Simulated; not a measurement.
# Mg2Sb2Sr, PBE: a self-consistent calculation at fixed positions

Program: an electronic-structure code (development build), plane waves with its own PAW datasets. The cell is strained, with displaced atoms. It was generated, and needn't be a real material.

## Input

Lengths are in Å, energies in eV and positions fractional. Keys for the starting density, mixing and convergence are left out.

```yaml
crystal:
  lattice:
    - [4.543503, 0.099123, 0.036813]
    - [-2.185909, 4.131074, -0.026478]
    - [0.061329, -0.015528, 7.7239]
  atoms:
    - { symbol: Mg, position: [0.339091, 0.671965, 0.622104] }
    - { symbol: Mg, position: [0.659023, 0.320833, 0.363092] }
    - { symbol: Sb, position: [0.334447, 0.656403, 0.25199] }
    - { symbol: Sb, position: [0.682352, 0.355803, 0.758672] }
    - { symbol: Sr, position: [0.998908, 0.002415, 0.997853] }
kpoints:
  mp_grid: { grid: [5, 4, 3], shift: [0.5, 0.0, 0.0] }
magnetization:
  spin_polarized: false
scf:
  occupations: { method: fermi_dirac }
  lower_state_search: "off"
hamiltonian:
  pseudopotentials: { kind: paw }
  xc: pbe
basis:
  ecutwfc: 420
```

## Result

- Free energy: -20364.4218 eV per cell, -4072.8844 eV per atom (its zero depends on the PAW datasets)
- Energy extrapolated to zero smearing: -20364.4211 eV per cell
- Valence electrons: 60
- k-points at the start of the run: 31
- Spin: not polarised

Electrons near each atom are the smooth valence density's integral over a sphere (radii in Å: Mg 1.40, Sb 1.40, Sr 1.40). The spheres may overlap, only waves up to 11 Å⁻¹ are summed, and the values aren't ionic charges.

| Atom | Electrons |
|---|---|
| Mg 1 | 8.88 |
| Mg 2 | 8.89 |
| Sb 3 | 13.30 |
| Sb 4 | 13.27 |
| Sr 5 | 8.04 |

Long-wave Fourier components of the smooth valence density, as its integral over the cell times exp(-iG·r), in electrons:

| h k l | d, Å | Re | Im |
|---|---|---|---|
| 0 0 1 | 7.723 | -3.56 | -0.47 |
| 0 1 0 | 4.178 | -14.1 | 0.26 |
| 1 0 0 | 4.062 | -12.5 | 0.53 |
| 1 -1 0 | 3.920 | -11.8 | 0.41 |
| 0 0 2 | 3.861 | -16.4 | 1.52 |
| 0 1 -1 | 3.681 | 3.22 | -0.44 |
| 0 1 1 | 3.668 | 17.1 | -1.57 |
| 1 0 1 | 3.614 | 2.11 | 2.50 |
| 1 0 -1 | 3.577 | 19.8 | -0.23 |
| 1 -1 1 | 3.518 | 19.1 | -0.79 |
| 1 -1 -1 | 3.473 | 1.95 | -1.23 |
| 0 1 -2 | 2.842 | 1.80 | 0.93 |
| 0 1 2 | 2.829 | 27.2 | 0.40 |
| 1 0 2 | 2.816 | 0.23 | -1.82 |

This state isn't known to be the ground state.
